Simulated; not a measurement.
# NiFe, PBEsol: a self-consistent calculation at fixed positions

Program: an electronic-structure code (development build), plane waves with its own PAW datasets. The cell is a known structure type with other elements put in, at an estimated volume. It was generated, and needn't be a real material.

## Input

Lengths are in Å, energies in eV and positions fractional. Keys for the starting density, mixing and convergence are left out.

```yaml
crystal:
  lattice:
    - [2.55801, 0.0, 0.0]
    - [-1.279005, 2.21530165, 0.0]
    - [0.0, 0.0, 4.14397621]
  atoms:
    - { symbol: Ni, position: [0.333333333, 0.666666667, 0.25], spin: 1.8, spin_axis: [0.0, 0.0, 1.0] }
    - { symbol: Fe, position: [0.666666667, 0.333333333, 0.75], spin: 3.6, spin_axis: [0.86603, 0.0, -0.5] }
kpoints:
  mp_grid: { grid: [8, 8, 4], shift: [0.0, 0.0, 0.5] }
magnetization:
  noncollinear: true
  spin_orbit: false
scf:
  occupations: { method: gaussian, width: 0.0413 }
hamiltonian:
  pseudopotentials: { kind: paw }
  xc: pbesol
basis:
  ecutwfc: 420
```

## Result

The moments were held by a constraint that the input above leaves out: spin_locking {"lock_directions": true}.

- Free energy: -10253.5403 eV per cell, -5126.7702 eV per atom (its zero depends on the PAW datasets)
- Energy extrapolated to zero smearing: -10253.5389 eV per cell
- Valence electrons: 34
- k-points at the start of the run: 20
- Spin: spinor wavefunctions
- Total spin moment of the cell: about (2.4, 0.0, -1.4) μB

Electrons near each atom are the smooth valence density's integral over a sphere (radii in Å: Ni 1.38, Fe 1.40). The spheres may overlap, only waves up to 11 Å⁻¹ are summed, and the values aren't ionic charges. The spin moments are the program's own, under a smooth weight round each atom that overlaps its neighbours', so an atom can show some of a neighbour's spin and they needn't add up to the total.

| Atom | Electrons | Spin moment (x, y, z), μB |
|---|---|---|
| Ni 1 | 17.89 | 0.03, 0.00, -0.02 |
| Fe 2 | 15.84 | 2.29, 0.00, -1.32 |

Long-wave Fourier components of the smooth valence density, as the integral over the cell of the density times exp(-iG·r), in electrons:

| h k l | d, Å | Re | Im |
|---|---|---|---|
| 0 0 1 | 4.144 | 0.00 | -2.16 |
| 0 1 0 | 2.215 | -10.2 | 1.87 |
| 1 0 0 | 2.215 | -10.2 | -1.87 |
| 1 -1 0 | 2.215 | -10.2 | 1.87 |
| 0 0 2 | 2.072 | -19.4 | 0.00 |
| 0 1 1 | 1.954 | 15.9 | 1.04 |
| 0 1 -1 | 1.954 | -15.9 | -1.04 |
| 1 0 1 | 1.954 | -15.9 | 1.04 |
| 1 0 -1 | 1.954 | 15.9 | -1.04 |
| 1 -1 1 | 1.954 | 15.9 | 1.04 |
| 1 -1 -1 | 1.954 | -15.9 | -1.04 |
| 0 1 2 | 1.513 | 6.96 | -1.60 |
| 0 1 -2 | 1.513 | 6.96 | -1.60 |
| 1 0 2 | 1.513 | 6.96 | 1.60 |
